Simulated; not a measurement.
# YC2, PBE: a self-consistent calculation at fixed positions

Program: an electronic-structure code (development build), plane waves with its own PAW datasets. The cell is strained, with displaced atoms. It was generated, and needn't be a real material.

## Input

Lengths are in Å, energies in eV and positions fractional. Keys for the starting density, mixing and convergence are left out.

```yaml
crystal:
  lattice:
    - [0.045318, 3.668933, -0.068588]
    - [3.770263, 0.045318, -0.100654]
    - [1.992486, 1.914839, -3.111463]
  atoms:
    - { symbol: "Y", position: [0.9968, 0.001758, 0.006212] }
    - { symbol: C, position: [0.384307, 0.379943, 0.219504] }
    - { symbol: C, position: [0.596329, 0.601697, 0.790931] }
kpoints:
  mp_grid: { grid: [6, 6, 6], shift: [0.5, 0.5, 0.0] }
magnetization:
  spin_polarized: false
scf:
  occupations: { method: fermi_dirac }
  lower_state_search: "off"
hamiltonian:
  pseudopotentials: { kind: paw }
  xc: pbe
basis:
  ecutwfc: 420
```

## Result

- Free energy: -4351.1473 eV per cell, -1450.3824 eV per atom (its zero depends on the PAW datasets)
- Energy extrapolated to zero smearing: -4351.1356 eV per cell
- Valence electrons: 19
- k-points at the start of the run: 108
- Spin: not polarised

Electrons near each atom are the smooth valence density's integral over a sphere (radii in Å: Y 1.40, C 1.06). The spheres may overlap, only waves up to 11 Å⁻¹ are summed, and the values aren't ionic charges.

| Atom | Electrons |
|---|---|
| Y 1 | 8.94 |
| C 2 | 4.24 |
| C 3 | 4.24 |

Long-wave Fourier components of the smooth valence density, as its integral over the cell times exp(-iG·r), in electrons:

| h k l | d, Å | Re | Im |
|---|---|---|---|
| 0 1 1 | 3.276 | 1.68 | -0.40 |
| 1 0 1 | 3.187 | 1.73 | -0.22 |
| 0 1 0 | 3.121 | 1.72 | -0.28 |
| 1 0 0 | 3.085 | 1.61 | -0.13 |
| 0 0 1 | 3.022 | 6.07 | -0.23 |
| 1 1 1 | 2.657 | 8.76 | 0.22 |
| 1 -1 0 | 2.597 | 8.47 | 0.15 |
| 1 1 2 | 2.063 | 3.60 | -0.18 |
| 1 -1 -1 | 1.981 | 3.36 | 0.21 |
| 1 -1 1 | 1.959 | 3.16 | -0.03 |
| 1 1 0 | 1.934 | 3.13 | 0.08 |
| 0 2 1 | 1.883 | 4.63 | 0.03 |
| 2 0 1 | 1.833 | 4.35 | 0.18 |
| 0 1 2 | 1.818 | 2.94 | -0.21 |

This state isn't known to be the ground state.
